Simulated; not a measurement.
# Mn8O4Sn2Ge2, r2SCAN: a self-consistent calculation at fixed positions

Program: an electronic-structure code (development build), plane waves with its own PAW datasets. The cell is a stack of two films. It was generated, and needn't be a real material.

## Input

Lengths are in Å, energies in eV and positions fractional. Keys for the starting density, mixing and convergence are left out.

```yaml
crystal:
  lattice:
    - [3.840619, -0.078381, 0.053646]
    - [-0.078381, 4.011642, 0.041407]
    - [0.192635, 0.148687, 14.214716]
  atoms:
    - { symbol: Mn, position: [0.646448, 0.204425, 0.166557] }
    - { symbol: Mn, position: [0.135669, 0.697669, 0.390405] }
    - { symbol: O, position: [0.663824, 0.692858, 0.057909] }
    - { symbol: O, position: [0.136802, 0.181744, 0.276516] }
    - { symbol: O, position: [0.148099, 0.208113, 0.059855] }
    - { symbol: O, position: [0.650785, 0.677588, 0.280843] }
    - { symbol: Sn, position: [0.154046, 0.675667, 0.173784] }
    - { symbol: Sn, position: [0.63853, 0.178947, 0.389574] }
    - { symbol: Ge, position: [0.952952, 0.625763, 0.546813] }
    - { symbol: Ge, position: [0.96109, 0.637524, 0.795586] }
    - { symbol: Mn, position: [0.461735, 0.655826, 0.671872] }
    - { symbol: Mn, position: [0.449618, 0.650592, 0.913664] }
    - { symbol: Mn, position: [0.460455, 0.14095, 0.547847] }
    - { symbol: Mn, position: [0.468208, 0.146255, 0.787707] }
    - { symbol: Mn, position: [0.987242, 0.147021, 0.676206] }
    - { symbol: Mn, position: [0.960845, 0.140057, 0.905834] }
kpoints:
  mp_grid: { grid: [5, 5, 2], shift: [0.0, 0.5, 0.0] }
magnetization:
  spin_polarized: false
scf:
  occupations: { method: cold, width: 0.0378 }
  lower_state_search: "off"
hamiltonian:
  pseudopotentials: { kind: paw }
  xc: r2scan
basis:
  ecutwfc: 500
```

## Result

- Free energy: -54168.8707 eV per cell, -3385.5544 eV per atom (its zero depends on the PAW datasets)
- Energy extrapolated to zero smearing: -54168.8705 eV per cell
- Valence electrons: 200
- k-points at the start of the run: 26
- Spin: not polarised

Electrons near each atom are the smooth valence density's integral over a sphere (radii in Å: Mn 1.40, O 0.95, Sn 1.40, Ge 1.40). The spheres may overlap, only waves up to 11 Å⁻¹ are summed, and the values aren't ionic charges.

| Atom | Electrons |
|---|---|
| Mn 1 | 14.05 |
| Mn 2 | 14.39 |
| O 3 | 5.45 |
| O 4 | 5.55 |
| O 5 | 5.45 |
| O 6 | 5.54 |
| Sn 7 | 12.07 |
| Sn 8 | 12.33 |
| Ge 9 | 13.13 |
| Ge 10 | 13.29 |
| Mn 11 | 14.67 |
| Mn 12 | 14.32 |
| Mn 13 | 14.55 |
| Mn 14 | 14.69 |
| Mn 15 | 14.66 |
| Mn 16 | 14.36 |

Long-wave Fourier components of the smooth valence density, as its integral over the cell times exp(-iG·r), in electrons:

| h k l | d, Å | Re | Im |
|---|---|---|---|
| 0 0 1 | 14.208 | -7.80 | 19.0 |
| 0 0 2 | 7.104 | -16.6 | 0.70 |
| 0 0 3 | 4.736 | -12.6 | 3.48 |
| 0 1 0 | 4.008 | -0.17 | -2.11 |
| 0 1 1 | 3.880 | -0.04 | 0.31 |
| 1 0 0 | 3.837 | -0.85 | -1.70 |
| 0 1 -1 | 3.836 | -1.66 | -4.47 |
| 1 0 1 | 3.731 | 1.42 | 1.72 |
| 1 0 -1 | 3.679 | -2.62 | 3.10 |
| 0 0 4 | 3.552 | -22.9 | 9.64 |
| 0 1 2 | 3.524 | -7.08 | 4.01 |
| 0 1 -2 | 3.459 | 4.96 | 1.76 |
| 1 0 2 | 3.417 | 1.60 | 4.77 |
| 1 0 -2 | 3.337 | -2.00 | -4.78 |

This state isn't known to be the ground state.
